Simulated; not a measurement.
# V4H2, PBE: a self-consistent calculation at fixed positions

Program: an electronic-structure code (development build), plane waves with its own PAW datasets. The cell is strained, with displaced atoms. It was generated, and needn't be a real material.

## Input

Lengths are in Å, energies in eV and positions fractional. Keys for the starting density, mixing and convergence are left out.

```yaml
crystal:
  lattice:
    - [2.146205, 4.500985, -0.088148]
    - [2.254301, -1.553896, -0.018107]
    - [0.497854, 0.044123, -4.549873]
  atoms:
    - { symbol: V, position: [0.995117, 0.00376, 0.997899] }
    - { symbol: V, position: [0.498114, 0.491683, 0.99267] }
    - { symbol: V, position: [0.250099, 0.74486, 0.504213] }
    - { symbol: V, position: [0.751279, 0.251161, 0.495447] }
    - { symbol: H, position: [0.365916, 0.116107, 0.755118] }
    - { symbol: H, position: [0.869704, 0.608643, 0.745987] }
kpoints:
  mp_grid: { grid: [4, 7, 4], shift: [0.5, 0.5, 0.0] }
magnetization:
  spin_polarized: false
scf:
  occupations: { method: methfessel_paxton, width: 0.069 }
  lower_state_search: "off"
hamiltonian:
  pseudopotentials: { kind: paw }
  xc: pbe
total_charge: 1
basis:
  ecutwfc: 420
```

## Result

- Free energy: -11696.4694 eV per cell, -1949.4116 eV per atom (its zero depends on the PAW datasets)
- Energy extrapolated to zero smearing: -11696.4686 eV per cell
- Valence electrons: 53
- k-points at the start of the run: 56
- Spin: not polarised

Electrons near each atom are the smooth valence density's integral over a sphere (radii in Å: V 1.40, H 0.66). The spheres may overlap, only waves up to 11 Å⁻¹ are summed, and the values aren't ionic charges.

| Atom | Electrons |
|---|---|
| V 1 | 12.20 |
| V 2 | 12.23 |
| V 3 | 12.22 |
| V 4 | 12.24 |
| H 5 | 0.77 |
| H 6 | 0.76 |

Long-wave Fourier components of the smooth valence density, as its integral over the cell times exp(-iG·r), in electrons:

| h k l | d, Å | Re | Im |
|---|---|---|---|
| 1 0 0 | 4.905 | 0.09 | 0.19 |
| 0 0 1 | 4.540 | 0.00 | 2.18 |
| 1 0 1 | 3.490 | 0.43 | -0.16 |
| 1 0 -1 | 3.194 | -0.59 | 0.42 |
| 0 1 0 | 2.689 | -0.31 | -0.61 |
| 1 -1 0 | 2.542 | -0.05 | -0.80 |
| 2 0 0 | 2.453 | -0.12 | 1.78 |
| 0 1 1 | 2.427 | -0.02 | -0.80 |
| 0 0 2 | 2.270 | 24.9 | 0.80 |
| 1 -1 -1 | 2.269 | 24.9 | -0.49 |
| 2 0 1 | 2.243 | 24.5 | 0.73 |
| 0 1 -1 | 2.215 | 0.60 | -0.27 |
| 1 1 0 | 2.209 | 24.1 | 0.42 |
| 1 -1 1 | 2.171 | 25.7 | 0.22 |

This state isn't known to be the ground state.
